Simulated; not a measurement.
# B3Cl2Y2, r2SCAN: a self-consistent calculation at fixed positions

Program: an electronic-structure code (development build), plane waves with its own PAW datasets. The cell is a known structure type with other elements put in, at an estimated volume. It was generated, and needn't be a real material.

## Input

Lengths are in Å, energies in eV and positions fractional. Keys for the starting density, mixing and convergence are left out.

```yaml
crystal:
  lattice:
    - [3.863183, 0.0, 0.0]
    - [1.931591, -7.808621, 0.0]
    - [0.0, 0.0, -4.119594]
  atoms:
    - { symbol: B, position: [0.0, 0.0, 0.0] }
    - { symbol: Cl, position: [0.1048, 0.7904, 0.0] }
    - { symbol: Cl, position: [0.8952, 0.2096, 0.0] }
    - { symbol: B, position: [0.2175, 0.565, 0.0] }
    - { symbol: B, position: [0.7825, 0.435, 0.0] }
    - { symbol: "Y", position: [0.36452, 0.27096, 0.5] }
    - { symbol: "Y", position: [0.63548, 0.72904, 0.5] }
kpoints:
  mp_grid: { grid: [5, 3, 5], shift: [0.5, 0.0, 0.0] }
magnetization:
  spin_polarized: false
scf:
  occupations: { method: cold, width: 0.0901 }
  lower_state_search: "off"
hamiltonian:
  pseudopotentials: { kind: paw }
  xc: r2scan
basis:
  ecutwfc: 500
```

## Result

- Free energy: -10348.1557 eV per cell, -1478.3080 eV per atom (its zero depends on the PAW datasets)
- Energy extrapolated to zero smearing: -10348.1568 eV per cell
- Valence electrons: 45
- k-points at the start of the run: 24
- Spin: not polarised

Electrons near each atom are the smooth valence density's integral over a sphere (radii in Å: B 1.15, Cl 1.28, Y 1.40). The spheres may overlap, only waves up to 11 Å⁻¹ are summed, and the values aren't ionic charges.

| Atom | Electrons |
|---|---|
| B 1 | 3.66 |
| Cl 2 | 6.97 |
| Cl 3 | 6.97 |
| B 4 | 2.84 |
| B 5 | 2.84 |
| Y 6 | 8.77 |
| Y 7 | 8.77 |

Long-wave Fourier components of the smooth valence density, as its integral over the cell times exp(-iG·r), in electrons:

| h k l | d, Å | Re | Im |
|---|---|---|---|
| 0 1 0 | 7.809 | -1.64 | 0.00 |
| 0 0 1 | 4.120 | 1.33 | 0.00 |
| 0 2 0 | 3.904 | -15.9 | 0.00 |
| 1 0 0 | 3.750 | 0.95 | 0.00 |
| 1 1 0 | 3.750 | 0.95 | 0.00 |
| 0 1 1 | 3.644 | 2.42 | 0.00 |
| 0 1 -1 | 3.644 | 2.42 | 0.00 |
| 1 2 0 | 3.102 | 5.88 | 0.00 |
| 1 -1 0 | 3.102 | 5.88 | 0.00 |
| 0 2 1 | 2.834 | 6.79 | 0.00 |
| 0 2 -1 | 2.834 | 6.79 | 0.00 |
| 1 0 1 | 2.773 | 12.7 | 0.00 |
| 1 0 -1 | 2.773 | 12.7 | 0.00 |
| 1 1 1 | 2.773 | 12.7 | 0.00 |

This state isn't known to be the ground state.
